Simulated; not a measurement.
# Cr2O2Br2, a composed functional: a self-consistent calculation at fixed positions

Program: an electronic-structure code (development build), plane waves with its own PAW datasets. The cell is strained, with displaced atoms. It was generated, and needn't be a real material.

## Input

Lengths are in Å, energies in eV and positions fractional. Keys for the starting density, mixing and convergence are left out.

```yaml
crystal:
  lattice:
    - [3.908544, -0.015444, 0.082284]
    - [-0.012921, 3.042277, 0.060492]
    - [0.178072, 0.156471, 8.176153]
  atoms:
    - { symbol: Cr, position: [0.25581, 0.260974, 0.128128], spin: 3.0 }
    - { symbol: Cr, position: [0.721805, 0.71687, 0.910498], spin: -3.0 }
    - { symbol: O, position: [0.277605, 0.769585, 0.96444] }
    - { symbol: O, position: [0.685682, 0.245057, 0.028142] }
    - { symbol: Br, position: [0.262353, 0.73358, 0.324246] }
    - { symbol: Br, position: [0.772064, 0.251164, 0.685065] }
kpoints:
  mp_grid: { grid: [5, 6, 3], shift: [0, 0, 0] }
magnetization:
  spin_polarized: true
scf:
  occupations: { method: fermi_dirac }
hamiltonian:
  pseudopotentials: { kind: paw }
  xc:
    exchange: pbe
    correlation: pbe
    exx: [{ coeff: 0.22, omega: 1.126 }, { coeff: 0.051 }]
basis:
  ecutwfc: 420
```

## Result

- Free energy: -13458.6740 eV per cell, -2243.1123 eV per atom (its zero depends on the PAW datasets)
- Energy extrapolated to zero smearing: -13458.6739 eV per cell
- Valence electrons: 54
- k-points at the start of the run: 46
- Spin: collinear
- Total spin moment of the cell: about 0.0 μB

Electrons near each atom are the smooth valence density's integral over a sphere (radii in Å: Cr 1.40, O 0.95, Br 1.40). The spheres may overlap, only waves up to 11 Å⁻¹ are summed, and the values aren't ionic charges. The spin moments are the program's own, from other spheres that don't overlap.

| Atom | Electrons | Spin moment, μB |
|---|---|---|
| Cr 1 | 14.28 | 2.18 |
| Cr 2 | 14.96 | -2.04 |
| O 3 | 5.81 | -0.01 |
| O 4 | 5.95 | -0.02 |
| Br 5 | 6.44 | 0.01 |
| Br 6 | 6.28 | -0.01 |

Long-wave Fourier components of the smooth valence density, as its integral over the cell times exp(-iG·r), in electrons:

| h k l | d, Å | Re | Im |
|---|---|---|---|
| 0 0 1 | 8.166 | 26.1 | -1.93 |
| 0 0 2 | 4.083 | 8.10 | -0.37 |
| 1 0 0 | 3.906 | -4.97 | -0.56 |
| 1 0 1 | 3.584 | -22.3 | 1.54 |
| 1 0 -1 | 3.466 | 12.7 | 1.10 |
| 0 1 0 | 3.041 | -2.23 | -0.21 |
| 0 1 1 | 2.887 | -9.37 | 0.83 |
| 1 0 2 | 2.885 | -13.0 | 2.71 |
| 0 1 -1 | 2.813 | 6.94 | 1.26 |
| 1 0 -2 | 2.764 | 6.93 | 5.02 |
| 0 0 3 | 2.722 | 3.88 | 2.97 |
| 0 1 2 | 2.486 | -21.2 | 2.82 |
| 1 -1 0 | 2.410 | 5.25 | -0.69 |
| 0 1 -2 | 2.394 | 20.2 | 4.50 |

This state isn't known to be the ground state.
